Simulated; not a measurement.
# Cl2O8Cu3EuP2, PBE: a self-consistent calculation at fixed positions

Program: an electronic-structure code (development build), plane waves with its own PAW datasets. The cell is a crystal's, with a point defect. It was generated, and needn't be a real material.

## Input

Lengths are in Å, energies in eV and positions fractional. Keys for the starting density, mixing and convergence are left out.

```yaml
crystal:
  lattice:
    - [7.46376, 0.17897, -0.013021]
    - [0.171475, 6.928799, 0.07694]
    - [-0.113891, 0.055038, 5.016437]
  atoms:
    - { symbol: Cl, position: [0.238743, 0.247781, 0.85359] }
    - { symbol: Cl, position: [0.767184, 0.747706, 0.167771] }
    - { symbol: O, position: [0.200323, 0.554091, 0.28902] }
    - { symbol: O, position: [0.805051, 0.058035, 0.692328] }
    - { symbol: O, position: [0.808721, 0.458528, 0.691351] }
    - { symbol: O, position: [0.206566, 0.957192, 0.303738] }
    - { symbol: Cu, position: [0.003914, 0.007921, 0.987196] }
    - { symbol: Eu, position: [0.005078, 0.490079, 0.006999] }
    - { symbol: O, position: [0.443089, 0.761923, 0.678091] }
    - { symbol: O, position: [0.547665, 0.25201, 0.314213] }
    - { symbol: O, position: [0.060712, 0.736258, 0.764399] }
    - { symbol: O, position: [0.935179, 0.246412, 0.250704] }
    - { symbol: Cu, position: [0.276179, 0.254801, 0.353217] }
    - { symbol: Cu, position: [0.728864, 0.752433, 0.661208] }
    - { symbol: P, position: [0.252161, 0.744221, 0.503101] }
    - { symbol: P, position: [0.756703, 0.255078, 0.485526] }
kpoints:
  mp_grid: { grid: [3, 3, 4], shift: [0.5, 0.5, 0.5] }
magnetization:
  spin_polarized: false
scf:
  occupations: { method: gaussian, width: 0.2781 }
  lower_state_search: "off"
hamiltonian:
  pseudopotentials: { kind: paw }
  xc: pbe
basis:
  ecutwfc: 420
```

## Result

- Free energy: -36845.4887 eV per cell, -2302.8430 eV per atom (its zero depends on the PAW datasets)
- Energy extrapolated to zero smearing: -36844.9608 eV per cell
- Valence electrons: 146
- k-points at the start of the run: 18
- Spin: not polarised

Electrons near each atom are the smooth valence density's integral over a sphere (radii in Å: Cl 1.28, O 0.95, Cu 1.40, Eu 1.40, P 1.39). The spheres may overlap, only waves up to 11 Å⁻¹ are summed, and the values aren't ionic charges.

| Atom | Electrons |
|---|---|
| Cl 1 | 6.29 |
| Cl 2 | 6.25 |
| O 3 | 5.72 |
| O 4 | 5.66 |
| O 5 | 5.67 |
| O 6 | 5.59 |
| Cu 7 | 18.25 |
| Eu 8 | 15.22 |
| O 9 | 5.63 |
| O 10 | 5.57 |
| O 11 | 5.59 |
| O 12 | 5.68 |
| Cu 13 | 18.31 |
| Cu 14 | 18.22 |
| P 15 | 5.92 |
| P 16 | 5.97 |

Long-wave Fourier components of the smooth valence density, as its integral over the cell times exp(-iG·r), in electrons:

| h k l | d, Å | Re | Im |
|---|---|---|---|
| 1 0 0 | 7.455 | 35.8 | -1.26 |
| 0 1 0 | 6.921 | 2.54 | -1.91 |
| 1 1 0 | 5.202 | -21.6 | -0.80 |
| 0 0 1 | 5.015 | -0.24 | 0.63 |
| 1 -1 0 | 4.952 | 26.9 | 1.52 |
| 1 0 -1 | 4.211 | 63.3 | -2.44 |
| 1 0 1 | 4.113 | 4.02 | 0.85 |
| 0 1 1 | 4.106 | -28.7 | 1.88 |
| 0 1 -1 | 4.018 | 36.2 | -2.59 |
| 2 0 0 | 3.727 | -16.9 | 1.68 |
| 1 1 -1 | 3.611 | 4.04 | -1.12 |
| 1 1 1 | 3.609 | 15.9 | -0.74 |
| 1 -1 -1 | 3.583 | 4.27 | -0.34 |
| 1 -1 1 | 3.467 | -6.63 | 2.55 |

This state isn't known to be the ground state.
